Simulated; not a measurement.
# Ni4Si2O8, PBE: a self-consistent calculation at fixed positions

Program: an electronic-structure code (development build), plane waves with its own PAW datasets. The cell is strained, with displaced atoms. It was generated, and needn't be a real material.

## Input

Lengths are in Å, energies in eV and positions fractional. Keys for the starting density, mixing and convergence are left out.

```yaml
crystal:
  lattice:
    - [0.008291, 4.149451, 4.170439]
    - [4.124363, 0.016971, 4.161759]
    - [4.077941, 4.094348, 0.063393]
  atoms:
    - { symbol: Ni, position: [0.621576, 0.627836, 0.630188] }
    - { symbol: Ni, position: [0.126889, 0.623369, 0.628573] }
    - { symbol: Ni, position: [0.624428, 0.627159, 0.126173] }
    - { symbol: Ni, position: [0.624911, 0.123415, 0.628897] }
    - { symbol: Si, position: [0.007549, 0.999465, 0.991443] }
    - { symbol: Si, position: [0.247702, 0.252689, 0.247314] }
    - { symbol: O, position: [0.372379, 0.36313, 0.369452] }
    - { symbol: O, position: [0.356021, 0.879197, 0.882421] }
    - { symbol: O, position: [0.370676, 0.364556, 0.892985] }
    - { symbol: O, position: [0.874459, 0.356089, 0.884715] }
    - { symbol: O, position: [0.891917, 0.373308, 0.372419] }
    - { symbol: O, position: [0.890818, 0.874757, 0.881305] }
    - { symbol: O, position: [0.368428, 0.895152, 0.362942] }
    - { symbol: O, position: [0.888747, 0.877136, 0.351422] }
kpoints:
  mp_grid: { grid: [4, 4, 4], shift: [0.0, 0.5, 0.5] }
magnetization:
  spin_polarized: false
scf:
  occupations: { method: fermi_dirac }
  lower_state_search: "off"
hamiltonian:
  pseudopotentials: { kind: paw }
  xc: pbe
basis:
  ecutwfc: 420
```

## Result

- Free energy: -29167.9805 eV per cell, -2083.4272 eV per atom (its zero depends on the PAW datasets)
- Energy extrapolated to zero smearing: -29167.6373 eV per cell
- Valence electrons: 128
- k-points at the start of the run: 32
- Spin: not polarised

Electrons near each atom are the smooth valence density's integral over a sphere (radii in Å: Ni 1.38, Si 1.40, O 0.95). The spheres may overlap, only waves up to 11 Å⁻¹ are summed, and the values aren't ionic charges.

| Atom | Electrons |
|---|---|
| Ni 1 | 17.57 |
| Ni 2 | 17.55 |
| Ni 3 | 17.56 |
| Ni 4 | 17.53 |
| Si 5 | 6.29 |
| Si 6 | 6.14 |
| O 7 | 5.73 |
| O 8 | 5.77 |
| O 9 | 5.78 |
| O 10 | 5.74 |
| O 11 | 5.74 |
| O 12 | 5.75 |
| O 13 | 5.74 |
| O 14 | 5.74 |

Long-wave Fourier components of the smooth valence density, as its integral over the cell times exp(-iG·r), in electrons:

| h k l | d, Å | Re | Im |
|---|---|---|---|
| 1 1 1 | 4.785 | -18.4 | -17.8 |
| 1 0 0 | 4.772 | -18.7 | 17.7 |
| 0 1 0 | 4.759 | -18.1 | 18.8 |
| 0 0 1 | 4.688 | -17.2 | 19.0 |
| 1 1 0 | 4.134 | 0.02 | -0.04 |
| 1 0 1 | 4.113 | -0.02 | -0.09 |
| 0 1 1 | 4.097 | -0.05 | 0.13 |
| 2 1 1 | 2.942 | 1.96 | 0.99 |
| 1 2 1 | 2.929 | 1.87 | -0.24 |
| 1 -1 0 | 2.916 | 1.72 | -0.39 |
| 1 0 -1 | 2.890 | 1.77 | 0.69 |
| 0 1 -1 | 2.890 | 1.84 | 0.63 |
| 1 1 2 | 2.889 | 1.80 | -0.10 |
| 2 2 1 | 2.509 | 18.4 | -18.9 |

This state isn't known to be the ground state.
